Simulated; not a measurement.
# O2H2Na2, PBE: a self-consistent calculation at fixed positions

Program: an electronic-structure code (development build), plane waves with its own PAW datasets. The cell is a slab in vacuum. It was generated, and needn't be a real material.

## Input

Lengths are in Å, energies in eV and positions fractional. Keys for the starting density, mixing and convergence are left out.

```yaml
crystal:
  lattice:
    - [3.399914, 0.0, 0.0]
    - [-0.089436, -3.379484, 0.0]
    - [0.0, 0.0, 15.772895]
  atoms:
    - { symbol: O, position: [0.744428, 0.272292, 0.081598] }
    - { symbol: O, position: [0.858416, 0.806333, 0.267927] }
    - { symbol: H, position: [0.760809, 0.274943, 0.135181] }
    - { symbol: H, position: [0.826235, 0.794359, 0.213996] }
    - { symbol: Na, position: [0.352616, 0.298127, 0.285944] }
    - { symbol: Na, position: [0.245749, 0.761861, 0.062722] }
kpoints:
  mp_grid: { grid: [5, 5, 1], shift: [0.0, 0.5, 0.0] }
magnetization:
  spin_polarized: false
scf:
  occupations: { method: fermi_dirac, width: 0.1167 }
  lower_state_search: "off"
hamiltonian:
  pseudopotentials: { kind: paw }
  xc: pbe
basis:
  ecutwfc: 420
```

## Result

- Free energy: -4141.0729 eV per cell, -690.1788 eV per atom (its zero depends on the PAW datasets)
- Energy extrapolated to zero smearing: -4141.0729 eV per cell
- Valence electrons: 32
- k-points at the start of the run: 13
- Spin: not polarised

Electrons near each atom are the smooth valence density's integral over a sphere (radii in Å: O 0.95, H 0.66, Na 1.40). The spheres may overlap, only waves up to 11 Å⁻¹ are summed, and the values aren't ionic charges.

| Atom | Electrons |
|---|---|
| O 1 | 5.93 |
| O 2 | 5.92 |
| H 3 | 1.45 |
| H 4 | 1.41 |
| Na 5 | 8.33 |
| Na 6 | 8.33 |

Long-wave Fourier components of the smooth valence density, as its integral over the cell times exp(-iG·r), in electrons:

| h k l | d, Å | Re | Im |
|---|---|---|---|
| 0 0 1 | 15.773 | 11.6 | -22.6 |
| 0 0 2 | 7.886 | -5.28 | -7.34 |
| 0 0 3 | 5.258 | 9.00 | -1.33 |
| 0 0 4 | 3.943 | 6.70 | -19.7 |
| 1 0 0 | 3.399 | -0.72 | -2.57 |
| 0 1 0 | 3.380 | -0.45 | 0.02 |
| 1 0 1 | 3.322 | -0.24 | -0.11 |
| 1 0 -1 | 3.322 | 1.61 | -1.50 |
| 0 1 1 | 3.304 | -1.35 | 3.16 |
| 0 1 -1 | 3.304 | 1.58 | 2.44 |
| 0 0 5 | 3.155 | -15.3 | -15.8 |
| 1 0 2 | 3.121 | 2.06 | -2.74 |
| 1 0 -2 | 3.121 | -0.93 | -0.27 |
| 0 1 2 | 3.106 | 2.38 | 3.10 |

This state isn't known to be the ground state.
